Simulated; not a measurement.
# WB2, PBE: a self-consistent calculation at fixed positions

Program: an electronic-structure code (development build), plane waves with its own PAW datasets. The cell is a known structure type with other elements put in, then strained and with its atoms displaced. It was generated, and needn't be a real material.

## Input

Lengths are in Å, energies in eV and positions fractional. Keys for the starting density, mixing and convergence are left out.

```yaml
crystal:
  lattice:
    - [-0.044997, 2.846596, -0.035421]
    - [2.635971, -0.044997, 0.007537]
    - [1.286241, 1.444249, -3.348109]
  atoms:
    - { symbol: W, position: [0.092263, 0.931531, 0.005274] }
    - { symbol: B, position: [0.334238, 0.378808, 0.29154] }
    - { symbol: B, position: [0.679858, 0.722755, 0.599422] }
kpoints:
  mp_grid: { grid: [7, 7, 5], shift: [0.5, 0.0, 0.0] }
magnetization:
  spin_polarized: false
scf:
  occupations: { method: fermi_dirac }
  lower_state_search: "off"
hamiltonian:
  pseudopotentials: { kind: paw }
  xc: pbe
basis:
  ecutwfc: 420
```

## Result

- Free energy: -10692.1819 eV per cell, -3564.0606 eV per atom (its zero depends on the PAW datasets)
- Energy extrapolated to zero smearing: -10692.1575 eV per cell
- Valence electrons: 20
- k-points at the start of the run: 123
- Spin: not polarised

Electrons near each atom are the smooth valence density's integral over a sphere (radii in Å: W 1.40, B 1.15). The spheres may overlap, only waves up to 11 Å⁻¹ are summed, and the values aren't ionic charges.

| Atom | Electrons |
|---|---|
| W 1 | 13.88 |
| B 2 | 3.66 |
| B 3 | 3.34 |

Long-wave Fourier components of the smooth valence density, as its integral over the cell times exp(-iG·r), in electrons:

| h k l | d, Å | Re | Im |
|---|---|---|---|
| 0 0 1 | 3.333 | 6.62 | -0.99 |
| 1 0 1 | 2.641 | 4.16 | -4.06 |
| 1 0 0 | 2.593 | 4.16 | -3.44 |
| 0 1 0 | 2.455 | 4.28 | 2.75 |
| 0 1 1 | 2.446 | 4.35 | 2.22 |
| 1 -1 0 | 1.966 | 2.95 | -2.81 |
| 1 1 1 | 1.902 | 4.33 | -0.64 |
| 1 0 2 | 1.773 | 2.75 | -1.28 |
| 1 0 -1 | 1.730 | 2.82 | -1.65 |
| 1 -1 1 | 1.709 | 1.18 | -2.39 |
| 0 1 -1 | 1.703 | 2.63 | 0.79 |
| 0 1 2 | 1.695 | 2.82 | 1.11 |
| 1 -1 -1 | 1.677 | 1.28 | -2.00 |
| 0 0 2 | 1.667 | 2.28 | -0.21 |

This state isn't known to be the ground state.
